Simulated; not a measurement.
# Al2Rb2O4, a composed functional: a self-consistent calculation at fixed positions

Program: an electronic-structure code (development build), plane waves with its own PAW datasets. The cell is a known structure type with other elements put in, at an estimated volume, with no exact symmetry. It was generated, and needn't be a real material.

## Input

Lengths are in Å, energies in eV and positions fractional. Keys for the starting density, mixing and convergence are left out.

```yaml
crystal:
  lattice:
    - [0.03753796, 4.05955743, 4.06663229]
    - [4.20556623, -0.00604087, 4.11021112]
    - [4.22001599, 4.11758601, -0.02049063]
  atoms:
    - { symbol: Al, position: [0.125892, 0.125878, 0.118644] }
    - { symbol: Al, position: [0.866387, 0.88348, 0.865671] }
    - { symbol: Rb, position: [0.376656, 0.378475, 0.359584] }
    - { symbol: Rb, position: [0.626083, 0.607538, 0.636178] }
    - { symbol: O, position: [0.001216, 0.992678, 0.014135] }
    - { symbol: O, position: [0.503289, 0.996566, 0.013195] }
    - { symbol: O, position: [0.01137, 0.991586, 0.484429] }
    - { symbol: O, position: [0.00433, 0.507496, 0.981421] }
kpoints:
  mp_grid: { grid: [4, 4, 4], shift: [0.0, 0.0, 0.0] }
magnetization:
  spin_polarized: false
scf:
  occupations: { method: tetrahedron }
  lower_state_search: "off"
hamiltonian:
  pseudopotentials: { kind: paw }
  xc: { exchange: pbe, correlation: lda }
basis:
  ecutwfc: 420
```

## Result

- Free energy: -10032.8016 eV per cell, -1254.1002 eV per atom (its zero depends on the PAW datasets)
- Valence electrons: 48
- k-points at the start of the run: 36
- Spin: not polarised

Electrons near each atom are the smooth valence density's integral over a sphere (radii in Å: Al 1.40, Rb 1.40, O 0.95). The spheres may overlap, only waves up to 11 Å⁻¹ are summed, and the values aren't ionic charges.

| Atom | Electrons |
|---|---|
| Al 1 | 4.27 |
| Al 2 | 3.91 |
| Rb 3 | 7.46 |
| Rb 4 | 7.46 |
| O 5 | 5.80 |
| O 6 | 5.84 |
| O 7 | 5.80 |
| O 8 | 5.79 |

Long-wave Fourier components of the smooth valence density, as the integral over the cell of the density times exp(-iG·r), in electrons:

| h k l | d, Å | Re | Im |
|---|---|---|---|
| 0 0 1 | 4.802 | 5.02 | -0.89 |
| 0 1 0 | 4.780 | 3.77 | 0.48 |
| 1 1 1 | 4.769 | -4.16 | -0.16 |
| 1 0 0 | 4.712 | 4.23 | -0.37 |
| 0 1 1 | 4.194 | -0.11 | -1.80 |
| 1 1 0 | 4.098 | 0.77 | 0.53 |
| 1 0 1 | 4.091 | -1.01 | 0.37 |
| 1 1 2 | 2.947 | -8.79 | -0.39 |
| 1 2 1 | 2.939 | -8.73 | -1.14 |
| 1 0 -1 | 2.923 | 8.68 | 0.02 |
| 0 1 -1 | 2.918 | 8.63 | 2.23 |
| 1 -1 0 | 2.910 | 8.59 | -1.07 |
| 2 1 1 | 2.873 | -8.49 | -1.23 |
| 1 2 2 | 2.527 | 12.2 | 1.99 |

This state isn't known to be the ground state.
